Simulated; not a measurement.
# Mg2Sn2O6, PBE: a self-consistent calculation at fixed positions

Program: an electronic-structure code (development build), plane waves with its own PAW datasets. The cell is a known structure type with other elements put in, at an estimated volume. It was generated, and needn't be a real material.

## Input

Lengths are in Å, energies in eV and positions fractional. Keys for the starting density, mixing and convergence are left out.

```yaml
crystal:
  lattice:
    - [0.0, -3.121111, 4.553497]
    - [2.576805, -1.761078, -4.553497]
    - [3.336654, 1.761078, 4.553497]
  atoms:
    - { symbol: Mg, position: [0.6383, 0.3617, 0.0851] }
    - { symbol: Mg, position: [0.3617, 0.6383, 0.9149] }
    - { symbol: Sn, position: [0.8488, 0.1512, 0.4536] }
    - { symbol: Sn, position: [0.1512, 0.8488, 0.5464] }
    - { symbol: O, position: [0.04, 0.557, 0.744] }
    - { symbol: O, position: [0.443, 0.227, 0.744] }
    - { symbol: O, position: [0.773, 0.96, 0.744] }
    - { symbol: O, position: [0.96, 0.443, 0.256] }
    - { symbol: O, position: [0.557, 0.773, 0.256] }
    - { symbol: O, position: [0.227, 0.04, 0.256] }
kpoints:
  mp_grid: { grid: [4, 4, 4], shift: [0.0, 0.0, 0.5] }
magnetization:
  spin_polarized: false
scf:
  occupations: { method: fermi_dirac }
  lower_state_search: "off"
hamiltonian:
  pseudopotentials: { kind: paw }
  xc: pbe
basis:
  ecutwfc: 420
```

## Result

- Free energy: -19305.7084 eV per cell, -1930.5708 eV per atom (its zero depends on the PAW datasets)
- Energy extrapolated to zero smearing: -19305.7084 eV per cell
- Valence electrons: 84
- k-points at the start of the run: 12
- Spin: not polarised

Electrons near each atom are the smooth valence density's integral over a sphere (radii in Å: Mg 1.40, Sn 1.40, O 0.95). The spheres may overlap, only waves up to 11 Å⁻¹ are summed, and the values aren't ionic charges.

| Atom | Electrons |
|---|---|
| Mg 1 | 8.96 |
| Mg 2 | 8.96 |
| Sn 3 | 12.43 |
| Sn 4 | 12.43 |
| O 5 | 5.66 |
| O 6 | 5.66 |
| O 7 | 5.66 |
| O 8 | 5.66 |
| O 9 | 5.66 |
| O 10 | 5.66 |

Long-wave Fourier components of the smooth valence density, as its integral over the cell times exp(-iG·r), in electrons:

| h k l | d, Å | Re | Im |
|---|---|---|---|
| 0 0 1 | 4.981 | -7.68 | 0.00 |
| 0 1 0 | 4.553 | 3.52 | 0.00 |
| 1 0 0 | 4.553 | 3.52 | 0.00 |
| 1 -1 1 | 4.553 | 3.52 | 0.00 |
| 0 1 -1 | 4.027 | -13.1 | 0.00 |
| 1 0 1 | 4.027 | -13.1 | 0.00 |
| 1 -1 0 | 4.027 | -13.1 | 0.00 |
| 0 1 1 | 2.944 | -22.3 | 0.00 |
| 1 0 -1 | 2.944 | -22.3 | 0.00 |
| 1 -1 2 | 2.944 | -22.3 | 0.00 |
| 1 1 0 | 2.760 | 16.6 | 0.00 |
| 1 -2 1 | 2.760 | 16.6 | 0.00 |
| 2 -1 1 | 2.760 | 16.6 | 0.00 |
| 1 -1 -1 | 2.534 | 4.11 | 0.00 |

This state isn't known to be the ground state.
